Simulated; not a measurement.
# Y2O2Cl2, a composed functional: a self-consistent calculation at fixed positions

Program: an electronic-structure code (development build), plane waves with its own PAW datasets. The cell matches entry 9009190 of the Crystallography Open Database, at 1.005 times its volume per atom.

## Input

Lengths are in Å, energies in eV and positions fractional. Keys for the starting density, mixing and convergence are left out.

```yaml
crystal:
  lattice:
    - [3.909531, 0.0, 0.0]
    - [0.0, 3.909531, 0.0]
    - [0.0, 0.0, 6.608039]
  atoms:
    - { symbol: "Y", position: [0.0, 0.5, 0.18] }
    - { symbol: "Y", position: [0.5, 0.0, 0.82] }
    - { symbol: O, position: [0.0, 0.0, 0.0] }
    - { symbol: O, position: [0.5, 0.5, 0.0] }
    - { symbol: Cl, position: [0.0, 0.5, 0.64] }
    - { symbol: Cl, position: [0.5, 0.0, 0.36] }
kpoints:
  mp_grid: { grid: [3, 3, 2], shift: [0, 0, 0] }
magnetization:
  spin_polarized: false
scf:
  occupations: { method: fermi_dirac, width: 0.0826 }
hamiltonian:
  pseudopotentials: { kind: paw }
  xc:
    exchange: pbe
    correlation: pbe
    exx: { coeff: 0.135, omega: 0.181 }
basis:
  ecutwfc: 420
```

## Result

The hybrid ran on the mesh above. Its free energy and density were then corrected to a 5×5×3 mesh, by adding the change that a PBE run showed between the two meshes.

- Free energy: -11007.9262 eV per cell, -1834.6544 eV per atom (its zero depends on the PAW datasets)
- Valence electrons: 48
- k-points at the start of the run: 6
- Spin: not polarised

Electrons near each atom are the smooth valence density's integral over a sphere (radii in Å: Y 1.40, O 0.95, Cl 1.28). The spheres may overlap, only waves up to 11 Å⁻¹ are summed, and the values aren't ionic charges.

| Atom | Electrons |
|---|---|
| Y 1 | 8.86 |
| Y 2 | 8.86 |
| O 3 | 5.75 |
| O 4 | 5.75 |
| Cl 5 | 6.29 |
| Cl 6 | 6.29 |

Long-wave Fourier components of the smooth valence density, as its integral over the cell times exp(-iG·r), in electrons:

| h k l | d, Å | Re | Im |
|---|---|---|---|
| 0 0 1 | 6.608 | 11.5 | 0.00 |
| 0 1 1 | 3.365 | 0.00 | 4.32 |
| 0 1 -1 | 3.365 | 0.00 | -4.32 |
| 1 0 1 | 3.365 | 0.00 | -4.32 |
| 1 0 -1 | 3.365 | 0.00 | 4.32 |
| 0 0 2 | 3.304 | 0.97 | 0.00 |
| 1 1 0 | 2.764 | -7.07 | 0.00 |
| 1 -1 0 | 2.764 | -7.07 | 0.00 |
| 1 1 1 | 2.550 | 7.93 | 0.00 |
| 1 1 -1 | 2.550 | 7.93 | 0.00 |
| 1 -1 1 | 2.550 | 7.93 | 0.00 |
| 1 -1 -1 | 2.550 | 7.93 | 0.00 |
| 0 1 2 | 2.523 | 0.00 | 11.7 |
| 0 1 -2 | 2.523 | 0.00 | -11.7 |

This state isn't known to be the ground state.
